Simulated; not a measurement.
# KAl, r2SCAN: a self-consistent calculation at fixed positions

Program: an electronic-structure code (development build), plane waves with its own PAW datasets. The system is an isolated atom, molecule or cluster in a periodic box.

## Input

Lengths are in Å, energies in eV and positions fractional. Keys for the starting density, mixing and convergence are left out.

```yaml
crystal:
  lattice:
    - [10.928263, 0.0, 0.0]
    - [0.0, 10.928263, 0.0]
    - [0.0, 0.0, 10.928263]
  atoms:
    - { symbol: K, position: [0.5, 0.5, 0.380102604], spin: 1.0 }
    - { symbol: Al, position: [0.5, 0.5, 0.619897396], spin: 1.0 }
kpoints:
  mp_grid: { grid: [1, 1, 1], shift: [0.0, 0.0, 0.0] }
magnetization:
  spin_polarized: true
scf:
  occupations: { method: fermi_dirac }
hamiltonian:
  pseudopotentials: { kind: paw }
  xc: r2scan
basis:
  ecutwfc: 500
```

## Result

- Free energy: -2078.6194 eV per cell, -1039.3097 eV per atom (its zero depends on the PAW datasets)
- Energy extrapolated to zero smearing: -2078.5918 eV per cell
- Valence electrons: 12
- k-points at the start of the run: 1
- Spin: collinear
- Total spin moment of the cell: about 2.0 μB

Electrons near each atom are the smooth valence density's integral over a sphere (radii in Å: K 1.40, Al 1.40). The spheres may overlap, only waves up to 11 Å⁻¹ are summed, and the values aren't ionic charges. The spin moments are the program's own, from other spheres that don't overlap.

| Atom | Electrons | Spin moment, μB |
|---|---|---|
| K 1 | 7.87 | 0.05 |
| Al 2 | 1.70 | 0.33 |

Long-wave Fourier components of the smooth valence density, as its integral over the cell times exp(-iG·r), in electrons:

| h k l | d, Å | Re | Im |
|---|---|---|---|
| 0 0 1 | 10.928 | -8.37 | -3.29 |
| 0 1 0 | 10.928 | -11.0 | 0.00 |
| 1 0 0 | 10.928 | -11.0 | 0.00 |
| 0 1 1 | 7.727 | 7.69 | 3.44 |
| 0 1 -1 | 7.727 | 7.69 | -3.44 |
| 1 0 1 | 7.727 | 7.69 | 3.44 |
| 1 0 -1 | 7.727 | 7.69 | -3.44 |
| 1 1 0 | 7.727 | 10.2 | 0.00 |
| 1 -1 0 | 7.727 | 10.2 | 0.00 |
| 1 1 1 | 6.309 | -7.11 | -3.54 |
| 1 1 -1 | 6.309 | -7.11 | 3.54 |
| 1 -1 1 | 6.309 | -7.11 | -3.54 |
| 1 -1 -1 | 6.309 | -7.11 | 3.54 |
| 0 0 2 | 5.464 | 1.01 | 4.84 |

This state isn't known to be the ground state.
